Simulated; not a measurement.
# Sr8O8, PBE: a self-consistent calculation at fixed positions

Program: an electronic-structure code (development build), plane waves with its own PAW datasets. The cell is strained, with displaced atoms. It was generated, and needn't be a real material.

## Input

Lengths are in Å, energies in eV and positions fractional. Keys for the starting density, mixing and convergence are left out.

```yaml
crystal:
  lattice:
    - [-0.001598, 5.156186, 5.221177]
    - [7.742969, -0.012717, 2.620909]
    - [5.159648, 0.012049, -5.234824]
  atoms:
    - { symbol: Sr, position: [0.992547, 0.989404, 0.986514] }
    - { symbol: Sr, position: [0.506588, 0.977313, 0.001454] }
    - { symbol: Sr, position: [0.992172, 0.99049, 0.513298] }
    - { symbol: Sr, position: [0.982189, 0.517141, 0.234505] }
    - { symbol: Sr, position: [0.50429, 0.001462, 0.494715] }
    - { symbol: Sr, position: [0.507201, 0.505401, 0.250689] }
    - { symbol: Sr, position: [0.979364, 0.513246, 0.726937] }
    - { symbol: Sr, position: [0.49218, 0.50874, 0.745243] }
    - { symbol: O, position: [0.491159, 0.247365, 0.129342] }
    - { symbol: O, position: [0.013326, 0.237505, 0.144301] }
    - { symbol: O, position: [0.484808, 0.270303, 0.605245] }
    - { symbol: O, position: [0.497949, 0.750062, 0.388794] }
    - { symbol: O, position: [0.019273, 0.231916, 0.644187] }
    - { symbol: O, position: [0.001464, 0.760375, 0.386887] }
    - { symbol: O, position: [0.512268, 0.740007, 0.880811] }
    - { symbol: O, position: [0.992653, 0.754629, 0.87023] }
kpoints:
  mp_grid: { grid: [4, 3, 4], shift: [0.0, 0.0, 0.5] }
magnetization:
  spin_polarized: false
scf:
  occupations: { method: fermi_dirac }
  lower_state_search: "off"
hamiltonian:
  pseudopotentials: { kind: paw }
  xc: pbe
basis:
  ecutwfc: 420
```

## Result

- Free energy: -32916.1592 eV per cell, -2057.2599 eV per atom (its zero depends on the PAW datasets)
- Energy extrapolated to zero smearing: -32916.1592 eV per cell
- Valence electrons: 128
- k-points at the start of the run: 24
- Spin: not polarised

Electrons near each atom are the smooth valence density's integral over a sphere (radii in Å: Sr 1.40, O 0.95). The spheres may overlap, only waves up to 11 Å⁻¹ are summed, and the values aren't ionic charges.

| Atom | Electrons |
|---|---|
| Sr 1 | 8.14 |
| Sr 2 | 8.14 |
| Sr 3 | 8.17 |
| Sr 4 | 8.14 |
| Sr 5 | 8.17 |
| Sr 6 | 8.13 |
| Sr 7 | 8.13 |
| Sr 8 | 8.14 |
| O 9 | 5.60 |
| O 10 | 5.57 |
| O 11 | 5.60 |
| O 12 | 5.63 |
| O 13 | 5.61 |
| O 14 | 5.63 |
| O 15 | 5.65 |
| O 16 | 5.65 |

Long-wave Fourier components of the smooth valence density, as its integral over the cell times exp(-iG·r), in electrons:

| h k l | d, Å | Re | Im |
|---|---|---|---|
| 1 0 -1 | 6.289 | 0.06 | -1.44 |
| 0 1 1 | 6.234 | -0.83 | 1.38 |
| 0 1 0 | 6.008 | 0.66 | 4.17 |
| 1 1 0 | 5.979 | -0.05 | 0.13 |
| 1 0 0 | 5.171 | -0.11 | 1.45 |
| 0 0 1 | 4.785 | -1.76 | 0.81 |
| 1 -1 -1 | 4.742 | 1.01 | -1.24 |
| 1 1 -1 | 4.032 | -0.82 | -2.90 |
| 0 2 1 | 3.978 | -0.01 | 1.15 |
| 1 2 0 | 3.677 | 0.02 | 0.86 |
| 1 -1 -2 | 3.675 | -0.09 | 0.09 |
| 2 1 -1 | 3.519 | 0.69 | 0.58 |
| 2 0 -1 | 3.499 | -0.47 | -1.18 |
| 1 1 1 | 3.497 | -0.64 | -0.24 |

This state isn't known to be the ground state.
